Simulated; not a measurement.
# Ba2H2Ge2Se8, LDA: a self-consistent calculation at fixed positions

Program: an electronic-structure code (development build), plane waves with its own PAW datasets. The cell is a known structure type with other elements put in, at an estimated volume. It was generated, and needn't be a real material.

## Input

Lengths are in Å, energies in eV and positions fractional. Keys for the starting density, mixing and convergence are left out.

```yaml
crystal:
  lattice:
    - [-10.82197, 0.0, 0.0]
    - [0.0, -5.304256, 3.213755]
    - [0.0, 5.304256, 3.213755]
  atoms:
    - { symbol: Ba, position: [0.0, 0.99968, 0.99968] }
    - { symbol: Ba, position: [0.5, 0.99968, 0.99968] }
    - { symbol: H, position: [0.75, 0.60214, 0.26426] }
    - { symbol: H, position: [0.25, 0.26426, 0.60214] }
    - { symbol: Ge, position: [0.75, 0.26324, 0.69656] }
    - { symbol: Ge, position: [0.25, 0.69656, 0.26324] }
    - { symbol: Se, position: [0.41699, 0.92513, 0.46627] }
    - { symbol: Se, position: [0.58301, 0.46627, 0.92513] }
    - { symbol: Se, position: [0.08301, 0.92513, 0.46627] }
    - { symbol: Se, position: [0.91699, 0.46627, 0.92513] }
    - { symbol: Se, position: [0.75, 0.89248, 0.69392] }
    - { symbol: Se, position: [0.25, 0.69392, 0.89248] }
    - { symbol: Se, position: [0.75, 0.18434, 0.30746] }
    - { symbol: Se, position: [0.25, 0.30746, 0.18434] }
kpoints:
  mp_grid: { grid: [2, 4, 4], shift: [0.5, 0.5, 0.5] }
magnetization:
  spin_polarized: false
scf:
  occupations: { method: fermi_dirac }
  lower_state_search: "off"
hamiltonian:
  pseudopotentials: { kind: paw }
  xc: lda
basis:
  ecutwfc: 420
```

## Result

- Free energy: -63092.6768 eV per cell, -4506.6198 eV per atom (its zero depends on the PAW datasets)
- Energy extrapolated to zero smearing: -63092.4943 eV per cell
- Valence electrons: 178
- k-points at the start of the run: 6
- Spin: not polarised

Electrons near each atom are the smooth valence density's integral over a sphere (radii in Å: Ba 1.40, H 0.66, Ge 1.40, Se 1.40). The spheres may overlap, only waves up to 11 Å⁻¹ are summed, and the values aren't ionic charges.

| Atom | Electrons |
|---|---|
| Ba 1 | 7.42 |
| Ba 2 | 7.42 |
| H 3 | 0.37 |
| H 4 | 0.37 |
| Ge 5 | 13.47 |
| Ge 6 | 13.47 |
| Se 7 | 14.98 |
| Se 8 | 14.98 |
| Se 9 | 14.98 |
| Se 10 | 14.98 |
| Se 11 | 14.98 |
| Se 12 | 14.98 |
| Se 13 | 15.04 |
| Se 14 | 15.04 |

Long-wave Fourier components of the smooth valence density, as its integral over the cell times exp(-iG·r), in electrons:

| h k l | d, Å | Re | Im |
|---|---|---|---|
| 0 1 0 | 5.497 | 12.4 | 1.85 |
| 0 0 1 | 5.497 | 12.4 | 1.85 |
| 2 0 0 | 5.411 | -40.1 | 0.00 |
| 0 1 -1 | 5.304 | -34.5 | 0.00 |
| 1 0 1 | 4.901 | -34.6 | -2.58 |
| 1 0 -1 | 4.901 | 34.6 | -2.58 |
| 1 1 0 | 4.901 | 34.6 | 2.58 |
| 1 -1 0 | 4.901 | -34.6 | 2.58 |
| 1 1 -1 | 4.763 | -8.32 | 0.00 |
| 1 -1 1 | 4.763 | 8.32 | 0.00 |
| 2 0 1 | 3.856 | 7.93 | 7.56 |
| 2 0 -1 | 3.856 | 7.93 | -7.56 |
| 2 1 0 | 3.856 | 7.93 | 7.56 |
| 2 -1 0 | 3.856 | 7.93 | -7.56 |

This state isn't known to be the ground state.
